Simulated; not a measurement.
# C2OsCl6, r2SCAN: a self-consistent calculation at fixed positions

Program: an electronic-structure code (development build), plane waves with its own PAW datasets. The cell is a known structure type with other elements put in, then strained and with its atoms displaced. It was generated, and needn't be a real material.

## Input

Lengths are in Å, energies in eV and positions fractional. Keys for the starting density, mixing and convergence are left out.

```yaml
crystal:
  lattice:
    - [-0.000813, 4.247603, 4.443268]
    - [4.63068, -0.180861, 4.623316]
    - [4.421035, 4.218006, 0.028784]
  atoms:
    - { symbol: C, position: [0.269559, 0.23679, 0.233335] }
    - { symbol: C, position: [0.72504, 0.757325, 0.767965] }
    - { symbol: Os, position: [0.035391, 0.984129, 0.006976] }
    - { symbol: Cl, position: [0.770388, 0.236716, 0.245309] }
    - { symbol: Cl, position: [0.31434, 0.719138, 0.245829] }
    - { symbol: Cl, position: [0.218383, 0.77486, 0.759207] }
    - { symbol: Cl, position: [0.744913, 0.250462, 0.799052] }
    - { symbol: Cl, position: [0.235385, 0.250644, 0.756375] }
    - { symbol: Cl, position: [0.736342, 0.75658, 0.255023] }
kpoints:
  mp_grid: { grid: [4, 4, 4], shift: [0.5, 0.5, 0.5] }
magnetization:
  spin_polarized: false
scf:
  occupations: { method: fermi_dirac }
  lower_state_search: "off"
hamiltonian:
  pseudopotentials: { kind: paw }
  xc: r2scan
basis:
  ecutwfc: 500
```

## Result

- Free energy: -18388.9588 eV per cell, -2043.2176 eV per atom (its zero depends on the PAW datasets)
- Energy extrapolated to zero smearing: -18388.8191 eV per cell
- Valence electrons: 66
- k-points at the start of the run: 32
- Spin: not polarised

Electrons near each atom are the smooth valence density's integral over a sphere (radii in Å: C 1.06, Os 1.40, Cl 1.28). The spheres may overlap, only waves up to 11 Å⁻¹ are summed, and the values aren't ionic charges.

| Atom | Electrons |
|---|---|
| C 1 | 2.77 |
| C 2 | 2.77 |
| Os 3 | 15.64 |
| Cl 4 | 6.29 |
| Cl 5 | 6.27 |
| Cl 6 | 6.41 |
| Cl 7 | 6.33 |
| Cl 8 | 6.35 |
| Cl 9 | 6.20 |

Long-wave Fourier components of the smooth valence density, as its integral over the cell times exp(-iG·r), in electrons:

| h k l | d, Å | Re | Im |
|---|---|---|---|
| 0 1 0 | 5.361 | 13.9 | 1.11 |
| 1 0 0 | 5.085 | 11.1 | -2.22 |
| 1 1 1 | 5.074 | 13.1 | -2.21 |
| 0 0 1 | 5.039 | 15.7 | -0.85 |
| 0 1 1 | 4.519 | 16.3 | 0.08 |
| 1 1 0 | 4.513 | 16.3 | -3.29 |
| 1 0 1 | 4.318 | 16.1 | 0.71 |
| 1 2 1 | 3.268 | 6.18 | -1.10 |
| 1 -1 0 | 3.197 | 6.53 | -0.75 |
| 0 1 -1 | 3.172 | 6.31 | -0.57 |
| 1 0 -1 | 3.124 | 5.63 | -3.19 |
| 2 1 1 | 3.071 | 5.95 | -1.18 |
| 1 1 2 | 3.052 | 6.51 | 0.89 |
| 0 2 1 | 2.793 | 3.69 | 1.34 |

This state isn't known to be the ground state.
